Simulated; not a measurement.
# H4PtNa2, a composed functional: a self-consistent calculation at fixed positions

Program: an electronic-structure code (development build), plane waves with its own PAW datasets. The cell is strained, with displaced atoms. It was generated, and needn't be a real material.

## Input

Lengths are in Å, energies in eV and positions fractional. Keys for the starting density, mixing and convergence are left out.

```yaml
crystal:
  lattice:
    - [-2.71522, 2.507717, 3.51893]
    - [2.515717, -2.595437, 3.432298]
    - [2.711194, 2.591411, -3.586913]
  atoms:
    - { symbol: H, position: [0.213411, 0.218714, 0.441624] }
    - { symbol: H, position: [0.204658, 0.777592, 0.983033] }
    - { symbol: H, position: [0.786159, 0.77299, 0.556854] }
    - { symbol: H, position: [0.795939, 0.206583, 0.001147] }
    - { symbol: Pt, position: [0.013138, 9.6e-05, 0.012431] }
    - { symbol: Na, position: [0.751329, 0.246234, 0.509993] }
    - { symbol: Na, position: [0.28074, 0.757232, 0.515926] }
kpoints:
  mp_grid: { grid: [5, 5, 5], shift: [0.5, 0.5, 0.0] }
magnetization:
  spin_polarized: false
scf:
  occupations: { method: fermi_dirac, width: 0.0101 }
  lower_state_search: "off"
hamiltonian:
  pseudopotentials: { kind: paw }
  xc: { exchange: rpbe, correlation: lyp }
basis:
  ecutwfc: 420
```

## Result

- Free energy: -15568.9758 eV per cell, -2224.1394 eV per atom (its zero depends on the PAW datasets)
- Energy extrapolated to zero smearing: -15568.9758 eV per cell
- Valence electrons: 40
- k-points at the start of the run: 63
- Spin: not polarised

Electrons near each atom are the smooth valence density's integral over a sphere (radii in Å: H 0.66, Pt 1.40, Na 1.40). The spheres may overlap, only waves up to 11 Å⁻¹ are summed, and the values aren't ionic charges.

| Atom | Electrons |
|---|---|
| H 1 | 0.78 |
| H 2 | 0.82 |
| H 3 | 0.73 |
| H 4 | 0.80 |
| Pt 5 | 17.62 |
| Na 6 | 8.26 |
| Na 7 | 8.26 |

Long-wave Fourier components of the smooth valence density, as its integral over the cell times exp(-iG·r), in electrons:

| h k l | d, Å | Re | Im |
|---|---|---|---|
| 1 0 -1 | 4.294 | 15.7 | -0.11 |
| 0 1 -1 | 4.161 | 14.3 | 1.05 |
| 0 1 0 | 4.060 | 14.7 | 0.02 |
| 1 0 0 | 4.059 | 13.0 | -0.98 |
| 1 -1 0 | 3.652 | -1.40 | 0.27 |
| 0 0 1 | 3.642 | -1.52 | 0.22 |
| 1 1 -1 | 3.470 | 1.52 | 0.39 |
| 1 -1 -1 | 2.610 | 19.5 | 0.01 |
| 1 1 -2 | 2.590 | 21.7 | 1.24 |
| 1 -1 1 | 2.549 | 18.9 | -3.52 |
| 2 0 -1 | 2.544 | 21.2 | -2.19 |
| 0 2 -1 | 2.488 | 21.1 | 1.41 |
| 1 1 0 | 2.441 | 20.5 | -2.03 |
| 1 0 -2 | 2.244 | 6.63 | 0.51 |

This state isn't known to be the ground state.
